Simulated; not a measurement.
# Se4FeMo2, PBE with spin-orbit coupling: a self-consistent calculation at fixed positions

Program: an electronic-structure code (development build), plane waves with its own PAW datasets. The cell is a known structure type with other elements put in, at an estimated volume. It was generated, and needn't be a real material.

## Input

Lengths are in Å, energies in eV and positions fractional. Keys for the starting density, mixing and convergence are left out.

```yaml
crystal:
  lattice:
    - [0.0, 3.321113, 0.0]
    - [6.10547, 0.0, 0.0]
    - [-2.748713, 1.660556, -5.980754]
  atoms:
    - { symbol: Se, position: [0.3675, 0.9726, 0.265] }
    - { symbol: Se, position: [0.6325, 0.0274, 0.735] }
    - { symbol: Fe, position: [0.0, 0.0, 0.0], spin: 4, spin_axis: [-0.40491, 0.24462, -0.88103] }
    - { symbol: Se, position: [0.8938, 0.4493, 0.2124] }
    - { symbol: Se, position: [0.1062, 0.5507, 0.7876] }
    - { symbol: Mo, position: [0.2561, 0.6904, 0.4878], spin: 2, spin_axis: [-0.40491, 0.24462, -0.88103] }
    - { symbol: Mo, position: [0.7439, 0.3096, 0.5122], spin: 2, spin_axis: [-0.40491, 0.24462, -0.88103] }
kpoints:
  mp_grid: { grid: [6, 3, 3], shift: [0.0, 0.0, 0.0] }
magnetization:
  noncollinear: true
  spin_orbit: true
scf:
  occupations: { method: gaussian, width: 0.0111 }
hamiltonian:
  pseudopotentials: { kind: paw_fr }
  xc: pbe
basis:
  ecutwfc: 420
```

## Result

- Free energy: -36274.4428 eV per cell, -5182.0633 eV per atom (its zero depends on the PAW datasets)
- Energy extrapolated to zero smearing: -36274.4427 eV per cell
- Valence electrons: 108
- k-points at the start of the run: 28
- Spin: spinor wavefunctions
- Total spin moment of the cell: about (0.5, 1.6, 0.2) μB

Electrons near each atom are the smooth valence density's integral over a sphere (radii in Å: Se 1.40, Fe 1.40, Mo 1.40). The spheres may overlap, only waves up to 11 Å⁻¹ are summed, and the values aren't ionic charges. The spin moments are the program's own, under a smooth weight round each atom that overlaps its neighbours', so an atom can show some of a neighbour's spin and they needn't add up to the total.

| Atom | Electrons | Spin moment (x, y, z), μB |
|---|---|---|
| Se 1 | 15.25 | 0.00, 0.01, 0.00 |
| Se 2 | 15.25 | 0.00, 0.01, 0.00 |
| Fe 3 | 15.79 | 0.55, 1.64, 0.18 |
| Se 4 | 15.39 | 0.00, 0.01, 0.00 |
| Se 5 | 15.39 | 0.00, 0.01, 0.00 |
| Mo 6 | 12.91 | -0.01, -0.04, -0.01 |
| Mo 7 | 12.91 | -0.01, -0.04, -0.01 |

Long-wave Fourier components of the smooth valence density, as its integral over the cell times exp(-iG·r), in electrons:

| h k l | d, Å | Re | Im |
|---|---|---|---|
| 0 0 1 | 5.981 | -5.07 | 0.00 |
| 0 1 0 | 5.548 | 6.82 | 0.00 |
| 0 1 -1 | 5.324 | 15.9 | 0.00 |
| 0 1 1 | 3.417 | 9.39 | 0.00 |
| 0 1 -2 | 3.262 | 9.43 | 0.00 |
| 1 0 0 | 3.200 | 13.7 | 0.00 |
| 1 0 1 | 3.200 | 13.7 | 0.00 |
| 0 2 -1 | 3.049 | 5.80 | 0.00 |
| 0 0 2 | 2.990 | -14.0 | 0.00 |
| 1 1 0 | 2.917 | 2.19 | 0.00 |
| 1 -1 1 | 2.917 | 2.19 | 0.00 |
| 0 2 0 | 2.774 | 36.6 | 0.00 |
| 0 2 -2 | 2.662 | -37.4 | 0.00 |
| 1 -1 0 | 2.647 | -36.1 | 0.00 |

This state isn't known to be the ground state.
